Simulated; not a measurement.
# C, PBE: a self-consistent calculation at fixed positions

Program: an electronic-structure code (development build), plane waves with its own PAW datasets. The system is an isolated atom, molecule or cluster in a periodic box.

## Input

Lengths are in Å, energies in eV and positions fractional. Keys for the starting density, mixing and convergence are left out.

```yaml
crystal:
  lattice:
    - [7.205563, 0.0, 0.0]
    - [0.0, 9.376743, 0.0]
    - [0.0, 0.0, 6.081067]
  atoms:
    - { symbol: C, position: [0.381711, 0.118052, 0.543398] }
kpoints:
  mp_grid: { grid: [1, 1, 1], shift: [0.0, 0.0, 0.0] }
magnetization:
  spin_polarized: false
scf:
  occupations: { method: fermi_dirac }
  lower_state_search: "off"
hamiltonian:
  pseudopotentials: { kind: paw }
  xc: pbe
basis:
  ecutwfc: 420
```

## Result

- Free energy: -242.0739 eV per cell, -242.0739 eV per atom (its zero depends on the PAW datasets)
- Energy extrapolated to zero smearing: -241.8831 eV per cell
- Valence electrons: 4
- k-points at the start of the run: 1
- Spin: not polarised

Electrons near each atom are the smooth valence density's integral over a sphere (radii in Å: C 1.06). The spheres may overlap, only waves up to 11 Å⁻¹ are summed, and the values aren't ionic charges.

| Atom | Electrons |
|---|---|
| C 1 | 2.86 |

Long-wave Fourier components of the smooth valence density, as its integral over the cell times exp(-iG·r), in electrons:

| h k l | d, Å | Re | Im |
|---|---|---|---|
| 0 1 0 | 9.377 | 2.73 | -2.51 |
| 1 0 0 | 7.206 | -2.60 | -2.39 |
| 0 0 1 | 6.081 | -3.25 | 0.91 |
| 1 1 0 | 5.713 | -3.29 | 0.00 |
| 1 -1 0 | 5.713 | -0.28 | -3.28 |
| 0 1 1 | 5.102 | -1.66 | 2.67 |
| 0 1 -1 | 5.102 | -2.81 | 1.42 |
| 0 2 0 | 4.688 | 0.26 | -2.99 |
| 1 0 1 | 4.647 | 2.68 | 1.36 |
| 1 0 -1 | 4.647 | 1.58 | 2.55 |
| 1 1 1 | 4.164 | 2.70 | -0.75 |
| 1 1 -1 | 4.164 | 2.70 | 0.76 |
| 1 -1 1 | 4.164 | 0.98 | 2.63 |
| 1 -1 -1 | 4.164 | -0.52 | 2.76 |

This state isn't known to be the ground state.
